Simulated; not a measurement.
# B3NaBa4N6, r2SCAN: a self-consistent calculation at fixed positions

Program: an electronic-structure code (development build), plane waves with its own PAW datasets. The cell matches entry 8103444 of the Crystallography Open Database, at 1.046 times its volume per atom.

## Input

Lengths are in Å, energies in eV and positions fractional. Keys for the starting density, mixing and convergence are left out.

```yaml
crystal:
  lattice:
    - [-4.017684, 4.017684, 4.017684]
    - [4.017684, -4.017684, 4.017684]
    - [4.017684, 4.017684, -4.017684]
  atoms:
    - { symbol: B, position: [0.0, 0.5, 0.5] }
    - { symbol: B, position: [0.5, 0.0, 0.5] }
    - { symbol: B, position: [0.5, 0.5, 0.0] }
    - { symbol: Na, position: [0.0, 0.0, 0.0] }
    - { symbol: Ba, position: [0.5, 0.5, 0.5] }
    - { symbol: Ba, position: [0.5, 0.0, 0.0] }
    - { symbol: Ba, position: [0.0, 0.0, 0.5] }
    - { symbol: Ba, position: [0.0, 0.5, 0.0] }
    - { symbol: "N", position: [0.0, 0.3311, 0.3311] }
    - { symbol: "N", position: [0.3311, 0.0, 0.3311] }
    - { symbol: "N", position: [0.0, 0.6689, 0.6689] }
    - { symbol: "N", position: [0.6689, 0.0, 0.6689] }
    - { symbol: "N", position: [0.3311, 0.3311, 0.0] }
    - { symbol: "N", position: [0.6689, 0.6689, 0.0] }
kpoints:
  mp_grid: { grid: [3, 3, 3], shift: [0.0, 0.0, 0.0] }
magnetization:
  spin_polarized: false
scf:
  occupations: { method: gaussian, width: 0.082 }
  lower_state_search: "off"
hamiltonian:
  pseudopotentials: { kind: paw }
  xc: r2scan
total_charge: -1
basis:
  ecutwfc: 500
```

## Result

- Free energy: -28131.7348 eV per cell, -2009.4096 eV per atom (its zero depends on the PAW datasets)
- Energy extrapolated to zero smearing: -28131.7241 eV per cell
- Valence electrons: 89
- k-points at the start of the run: 4
- Spin: not polarised

Electrons near each atom are the smooth valence density's integral over a sphere (radii in Å: B 1.15, Na 1.40, Ba 1.40, N 1.02). The spheres may overlap, only waves up to 11 Å⁻¹ are summed, and the values aren't ionic charges.

| Atom | Electrons |
|---|---|
| B 1 | 4.31 |
| B 2 | 4.31 |
| B 3 | 4.31 |
| Na 4 | 8.29 |
| Ba 5 | 7.42 |
| Ba 6 | 7.42 |
| Ba 7 | 7.42 |
| Ba 8 | 7.42 |
| N 9 | 5.06 |
| N 10 | 5.06 |
| N 11 | 5.06 |
| N 12 | 5.06 |
| N 13 | 5.06 |
| N 14 | 5.06 |

Long-wave Fourier components of the smooth valence density, as its integral over the cell times exp(-iG·r), in electrons:

| h k l | d, Å | Re | Im |
|---|---|---|---|
| 0 0 1 | 5.682 | 5.95 | 0.00 |
| 0 1 0 | 5.682 | 5.95 | 0.00 |
| 0 1 -1 | 5.682 | 5.95 | 0.00 |
| 1 0 0 | 5.682 | 5.95 | 0.00 |
| 1 0 -1 | 5.682 | 5.95 | 0.00 |
| 1 -1 0 | 5.682 | 5.95 | 0.00 |
| 1 1 -1 | 4.018 | 4.32 | 0.00 |
| 1 -1 1 | 4.018 | 4.32 | 0.00 |
| 1 -1 -1 | 4.018 | 4.32 | 0.00 |
| 0 1 1 | 3.280 | -6.08 | 0.00 |
| 0 1 -2 | 3.280 | -6.08 | 0.00 |
| 1 0 1 | 3.280 | -6.08 | 0.00 |
| 1 0 -2 | 3.280 | -6.08 | 0.00 |
| 1 -2 0 | 3.280 | -6.08 | 0.00 |

This state isn't known to be the ground state.
